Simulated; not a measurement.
# As2SrHg2, r2SCANh: a self-consistent calculation at fixed positions

Program: an electronic-structure code (development build), plane waves with its own PAW datasets. The cell is a known structure type with other elements put in, then strained and with its atoms displaced. It was generated, and needn't be a real material.

## Input

Lengths are in Å, energies in eV and positions fractional. Keys for the starting density, mixing and convergence are left out.

```yaml
crystal:
  lattice:
    - [4.491527, -0.12898, -0.097607]
    - [-2.357464, 4.000589, 0.054365]
    - [-0.164398, 0.010816, 7.972847]
  atoms:
    - { symbol: As, position: [0.337502, 0.667656, 0.250386] }
    - { symbol: As, position: [0.667408, 0.318939, 0.748765] }
    - { symbol: Sr, position: [0.999071, 0.00389, 0.003197] }
    - { symbol: Hg, position: [0.353306, 0.675861, 0.623213] }
    - { symbol: Hg, position: [0.67783, 0.339256, 0.371271] }
kpoints:
  mp_grid: { grid: [3, 3, 1], shift: [0, 0, 0] }
magnetization:
  spin_polarized: false
scf:
  occupations: { method: fermi_dirac, width: 0.0263 }
hamiltonian:
  pseudopotentials: { kind: paw }
  xc: r2scanh
basis:
  ecutwfc: 500
```

## Result

The hybrid ran on the mesh above. Its free energy and density were then corrected to a 5×5×3 mesh, by adding the change that an r2SCAN run showed between the two meshes.

- Free energy: -40939.2608 eV per cell, -8187.8522 eV per atom (its zero depends on the PAW datasets)
- Valence electrons: 80
- k-points at the start of the run: 5
- Spin: not polarised

Electrons near each atom are the smooth valence density's integral over a sphere (radii in Å: As 1.40, Sr 1.40, Hg 1.40). The spheres may overlap, only waves up to 11 Å⁻¹ are summed, and the values aren't ionic charges.

| Atom | Electrons |
|---|---|
| As 1 | 14.02 |
| As 2 | 14.00 |
| Sr 3 | 7.96 |
| Hg 4 | 18.52 |
| Hg 5 | 18.53 |

Long-wave Fourier components of the smooth valence density, as its integral over the cell times exp(-iG·r), in electrons:

| h k l | d, Å | Re | Im |
|---|---|---|---|
| 0 0 1 | 7.967 | -17.6 | -0.61 |
| 1 -1 0 | 3.994 | -21.2 | 1.65 |
| 0 0 2 | 3.984 | -18.0 | -0.39 |
| 0 1 0 | 3.931 | -19.4 | 0.09 |
| 1 0 0 | 3.802 | -21.3 | 1.71 |
| 1 -1 -1 | 3.626 | 14.0 | -0.43 |
| 0 1 1 | 3.527 | 17.4 | 0.87 |
| 0 1 -1 | 3.524 | 12.8 | -2.57 |
| 1 -1 1 | 3.517 | 16.2 | -0.71 |
| 1 0 -1 | 3.480 | 17.7 | 0.55 |
| 1 0 1 | 3.385 | 13.2 | -1.98 |
| 1 -1 -2 | 2.876 | -5.99 | 1.43 |
| 1 0 -2 | 2.800 | 34.0 | -2.67 |
| 0 1 2 | 2.800 | 33.6 | -0.12 |

This state isn't known to be the ground state.
